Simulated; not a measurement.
# Sn2As4Zn2, LDA: a self-consistent calculation at fixed positions

Program: an electronic-structure code (development build), plane waves with its own PAW datasets. The cell is strained, with displaced atoms. It was generated, and needn't be a real material.

## Input

Lengths are in Å, energies in eV and positions fractional. Keys for the starting density, mixing and convergence are left out.

```yaml
crystal:
  lattice:
    - [0.00201, 5.845317, -0.010884]
    - [5.845844, 0.00201, 0.015097]
    - [2.90883, 2.934547, -5.847789]
  atoms:
    - { symbol: Sn, position: [0.507187, 0.512012, 0.984133] }
    - { symbol: Sn, position: [0.240137, 0.749775, 0.505368] }
    - { symbol: As, position: [0.343856, 0.347195, 0.772995] }
    - { symbol: As, position: [0.637172, 0.120017, 0.234101] }
    - { symbol: As, position: [0.884639, 0.917033, 0.74938] }
    - { symbol: As, position: [0.127573, 0.621915, 0.239445] }
    - { symbol: Zn, position: [0.015975, 0.975523, 0.996509] }
    - { symbol: Zn, position: [0.754084, 0.231211, 0.534863] }
kpoints:
  mp_grid: { grid: [4, 4, 3], shift: [0.0, 0.0, 0.5] }
magnetization:
  spin_polarized: false
scf:
  occupations: { method: cold, width: 0.016 }
  lower_state_search: "off"
hamiltonian:
  pseudopotentials: { kind: paw }
  xc: lda
basis:
  ecutwfc: 420
```

## Result

- Free energy: -37346.6516 eV per cell, -4668.3315 eV per atom (its zero depends on the PAW datasets)
- Energy extrapolated to zero smearing: -37346.6516 eV per cell
- Valence electrons: 112
- k-points at the start of the run: 26
- Spin: not polarised

Electrons near each atom are the smooth valence density's integral over a sphere (radii in Å: Sn 1.40, As 1.40, Zn 1.40). The spheres may overlap, only waves up to 11 Å⁻¹ are summed, and the values aren't ionic charges.

| Atom | Electrons |
|---|---|
| Sn 1 | 12.41 |
| Sn 2 | 12.37 |
| As 3 | 14.18 |
| As 4 | 14.08 |
| As 5 | 14.29 |
| As 6 | 14.21 |
| Zn 7 | 11.54 |
| Zn 8 | 11.34 |

Long-wave Fourier components of the smooth valence density, as its integral over the cell times exp(-iG·r), in electrons:

| h k l | d, Å | Re | Im |
|---|---|---|---|
| 0 0 1 | 5.850 | 4.27 | 3.99 |
| 0 1 0 | 5.240 | 4.19 | -0.69 |
| 1 0 1 | 5.237 | -2.44 | 0.47 |
| 1 0 0 | 5.221 | 3.13 | -2.99 |
| 0 1 1 | 5.219 | 3.08 | 2.61 |
| 1 1 1 | 4.135 | 0.89 | 4.02 |
| 1 -1 0 | 4.132 | -0.39 | 3.00 |
| 1 -1 1 | 3.385 | 33.8 | 39.3 |
| 1 1 0 | 3.378 | 35.6 | 42.9 |
| 1 1 2 | 3.375 | 35.8 | -44.0 |
| 1 -1 -1 | 3.365 | 35.8 | -44.2 |
| 0 1 -1 | 3.252 | -6.45 | -2.29 |
| 1 0 2 | 3.250 | 4.43 | -2.88 |
| 1 0 -1 | 3.239 | -2.09 | -2.44 |

This state isn't known to be the ground state.
